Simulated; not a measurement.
# FeSc3C4, PBE: a self-consistent calculation at fixed positions

Program: an electronic-structure code (development build), plane waves with its own PAW datasets. The cell is strained, with displaced atoms. It was generated, and needn't be a real material.

## Input

Lengths are in Å, energies in eV and positions fractional. Keys for the starting density, mixing and convergence are left out.

```yaml
crystal:
  lattice:
    - [0.054933, 4.326254, 0.000816]
    - [3.412354, 0.042235, -0.033536]
    - [1.793849, 2.183118, -6.056762]
  atoms:
    - { symbol: Fe, position: [0.997056, 0.49992, 0.003967] }
    - { symbol: Sc, position: [0.490386, 0.995221, 0.00639] }
    - { symbol: Sc, position: [0.79754, 0.818455, 0.371801] }
    - { symbol: Sc, position: [0.185334, 0.204455, 0.625839] }
    - { symbol: C, position: [0.472173, 0.621944, 0.745101] }
    - { symbol: C, position: [0.801423, 0.637084, 0.751014] }
    - { symbol: C, position: [0.54168, 0.383985, 0.250723] }
    - { symbol: C, position: [0.205539, 0.379805, 0.250284] }
kpoints:
  mp_grid: { grid: [5, 6, 3], shift: [0.0, 0.0, 0.0] }
magnetization:
  spin_polarized: false
scf:
  occupations: { method: fermi_dirac }
  lower_state_search: "off"
hamiltonian:
  pseudopotentials: { kind: paw }
  xc: pbe
basis:
  ecutwfc: 420
```

## Result

- Free energy: -11895.1354 eV per cell, -1486.8919 eV per atom (its zero depends on the PAW datasets)
- Energy extrapolated to zero smearing: -11895.0732 eV per cell
- Valence electrons: 65
- k-points at the start of the run: 46
- Spin: not polarised

Electrons near each atom are the smooth valence density's integral over a sphere (radii in Å: Fe 1.40, Sc 1.40, C 1.06). The spheres may overlap, only waves up to 11 Å⁻¹ are summed, and the values aren't ionic charges.

| Atom | Electrons |
|---|---|
| Fe 1 | 16.29 |
| Sc 2 | 10.01 |
| Sc 3 | 9.92 |
| Sc 4 | 9.88 |
| C 5 | 4.11 |
| C 6 | 4.13 |
| C 7 | 4.15 |
| C 8 | 4.12 |

Long-wave Fourier components of the smooth valence density, as its integral over the cell times exp(-iG·r), in electrons:

| h k l | d, Å | Re | Im |
|---|---|---|---|
| 0 0 1 | 6.040 | 10.8 | -0.85 |
| 1 0 0 | 4.073 | 6.79 | 0.28 |
| 1 0 1 | 4.071 | 7.90 | 0.27 |
| 0 1 1 | 3.300 | -6.56 | 0.08 |
| 0 1 0 | 3.266 | -7.74 | 0.12 |
| 0 0 2 | 3.020 | 8.12 | -1.19 |
| 1 0 -1 | 2.948 | -2.93 | -0.69 |
| 1 0 2 | 2.946 | -3.76 | -1.07 |
| 1 1 1 | 2.712 | -1.04 | -0.62 |
| 1 -1 0 | 2.646 | -0.63 | 1.06 |
| 0 1 2 | 2.628 | -9.46 | 0.70 |
| 0 1 -1 | 2.578 | -9.19 | 0.70 |
| 1 1 2 | 2.488 | -22.1 | 0.10 |
| 1 1 0 | 2.460 | -23.3 | -0.46 |

This state isn't known to be the ground state.
